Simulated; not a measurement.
# Au3In3Tm3, r2SCAN: a self-consistent calculation at fixed positions

Program: an electronic-structure code (development build), plane waves with its own PAW datasets. The cell is a known structure type with other elements put in, at an estimated volume. It was generated, and needn't be a real material.

## Input

Lengths are in Å, energies in eV and positions fractional. Keys for the starting density, mixing and convergence are left out.

```yaml
crystal:
  lattice:
    - [3.72025269, 6.44366637, 0.0]
    - [-3.72025269, 6.44366637, 0.0]
    - [0.0, 0.0, 3.97520966]
  atoms:
    - { symbol: Au, position: [0.0, 0.0, 0.5] }
    - { symbol: Au, position: [0.3333, 0.3334, 0.0] }
    - { symbol: Au, position: [0.6667, 0.6666, 0.0] }
    - { symbol: In, position: [0.245, 0.755, 0.0] }
    - { symbol: In, position: [0.755, 0.0, 0.0] }
    - { symbol: In, position: [0.0, 0.245, 0.0] }
    - { symbol: Tm, position: [0.585, 0.415, 0.5] }
    - { symbol: Tm, position: [0.415, 0.0, 0.5] }
    - { symbol: Tm, position: [0.0, 0.585, 0.5] }
kpoints:
  mp_grid: { grid: [3, 3, 5], shift: [0.0, 0.0, 0.5] }
magnetization:
  spin_polarized: false
scf:
  occupations: { method: fermi_dirac }
  lower_state_search: standard
hamiltonian:
  pseudopotentials: { kind: paw }
  xc: r2scan
basis:
  ecutwfc: 500
```

## Result

- Free energy: -95098.6683 eV per cell, -10566.5187 eV per atom (its zero depends on the PAW datasets)
- Energy extrapolated to zero smearing: -95098.1724 eV per cell
- Valence electrons: 165
- k-points at the start of the run: 23 (the crystal's symmetry wasn't imposed)
- Spin: not polarised

Electrons near each atom are the smooth valence density's integral over a sphere (radii in Å: Au 1.40, In 1.40, Tm 1.40). The spheres may overlap, only waves up to 11 Å⁻¹ are summed, and the values aren't ionic charges.

| Atom | Electrons |
|---|---|
| Au 1 | 18.21 |
| Au 2 | 18.02 |
| Au 3 | 18.02 |
| In 4 | 11.67 |
| In 5 | 11.67 |
| In 6 | 11.67 |
| Tm 7 | 20.90 |
| Tm 8 | 20.90 |
| Tm 9 | 20.90 |

Long-wave Fourier components of the smooth valence density, as its integral over the cell times exp(-iG·r), in electrons:

| h k l | d, Å | Re | Im |
|---|---|---|---|
| 0 1 0 | 6.444 | -2.97 | 0.00 |
| 1 0 0 | 6.444 | -2.95 | 0.00 |
| 1 1 0 | 6.444 | -2.95 | 0.00 |
| 0 0 1 | 3.975 | -11.9 | 0.00 |
| 1 -1 0 | 3.720 | 11.1 | -16.0 |
| 1 2 0 | 3.720 | 11.1 | -16.0 |
| 2 1 0 | 3.720 | 11.1 | 16.0 |
| 0 1 1 | 3.383 | -4.92 | 0.00 |
| 0 1 -1 | 3.383 | -4.92 | 0.00 |
| 1 0 1 | 3.383 | -4.91 | 0.00 |
| 1 0 -1 | 3.383 | -4.91 | 0.00 |
| 1 1 1 | 3.383 | -4.91 | 0.00 |
| 1 1 -1 | 3.383 | -4.91 | 0.00 |
| 0 2 0 | 3.222 | 24.2 | 0.00 |

This state isn't known to be the ground state.
